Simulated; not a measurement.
# PtCoF6, PBE +U: a self-consistent calculation at fixed positions

Program: an electronic-structure code (development build), plane waves with its own PAW datasets. The cell is strained, with displaced atoms. It was generated, and needn't be a real material.

## Input

Lengths are in Å, energies in eV and positions fractional. Keys for the starting density, mixing and convergence are left out.

```yaml
crystal:
  lattice:
    - [4.962742, -0.002145, -0.041957]
    - [-2.483229, 4.31234, 0.011514]
    - [-0.03739, -2.884237, 4.575395]
  atoms:
    - { symbol: Pt, position: [0.00591, 0.04239, 0.012946] }
    - { symbol: Co, position: [0.459418, 0.938655, 0.53416] }
    - { symbol: F, position: [0.267111, 0.917662, 0.734979] }
    - { symbol: F, position: [0.894273, 0.132727, 0.754889] }
    - { symbol: F, position: [0.694088, 0.523931, 0.78279] }
    - { symbol: F, position: [0.750797, 0.119899, 0.270681] }
    - { symbol: F, position: [0.184651, 0.876036, 0.268827] }
    - { symbol: F, position: [0.320608, 0.44096, 0.218721] }
kpoints:
  mp_grid: { grid: [5, 5, 4], shift: [0.0, 0.5, 0.5] }
magnetization:
  spin_polarized: true
scf:
  occupations: { method: fermi_dirac }
hamiltonian:
  pseudopotentials: { kind: paw }
  xc: pbe
  hubbard:
    projectors: all-electron-ortho-atomic
    sites: [{ species: Co, l: d, u_eff: 2.37 }]
basis:
  ecutwfc: 420
```

## Result

- Free energy: -22485.9829 eV per cell, -2810.7479 eV per atom (its zero depends on the PAW datasets)
- Energy extrapolated to zero smearing: -22485.9716 eV per cell
- Valence electrons: 77
- k-points at the start of the run: 50
- Spin: collinear
- Total spin moment of the cell: about 3.0 μB

Electrons near each atom are the smooth valence density's integral over a sphere (radii in Å: Pt 1.40, Co 1.39, F 0.96). The spheres may overlap, only waves up to 11 Å⁻¹ are summed, and the values aren't ionic charges. The spin moments are the program's own, from other spheres that don't overlap.

| Atom | Electrons | Spin moment, μB |
|---|---|---|
| Pt 1 | 18.84 | 0.04 |
| Co 2 | 19.00 | 2.00 |
| F 3 | 7.12 | 0.10 |
| F 4 | 6.83 | 0.04 |
| F 5 | 6.78 | 0.02 |
| F 6 | 6.71 | 0.03 |
| F 7 | 6.74 | 0.06 |
| F 8 | 7.23 | 0.05 |

Eigenvalues of the Hubbard occupation matrices (spin up; spin down):

- Co 2 3d: 0.89 0.98 0.99 0.99 1.00; 0.13 0.14 0.22 0.88 0.98

Long-wave Fourier components of the smooth valence density, as the integral over the cell of the density times exp(-iG·r), in electrons:

| h k l | d, Å | Re | Im |
|---|---|---|---|
| 0 0 1 | 4.569 | 0.33 | 1.98 |
| 1 -1 0 | 4.120 | -3.16 | 3.42 |
| 0 1 -1 | 4.118 | -1.00 | -11.1 |
| 1 0 0 | 4.082 | 1.52 | -5.48 |
| 1 0 -1 | 3.670 | 31.4 | 5.21 |
| 0 1 0 | 3.642 | 30.4 | -0.73 |
| 1 -1 1 | 3.624 | 33.9 | -0.51 |
| 1 -1 -1 | 2.697 | 17.1 | 2.88 |
| 0 1 -2 | 2.688 | 12.0 | 8.77 |
| 1 0 1 | 2.658 | 13.3 | 1.79 |
| 1 -2 1 | 2.488 | 7.59 | -0.01 |
| 1 1 -1 | 2.486 | -1.13 | 7.19 |
| 2 -1 0 | 2.481 | 9.70 | 5.94 |
| 1 0 -2 | 2.329 | 2.64 | -5.53 |

This state isn't known to be the ground state.
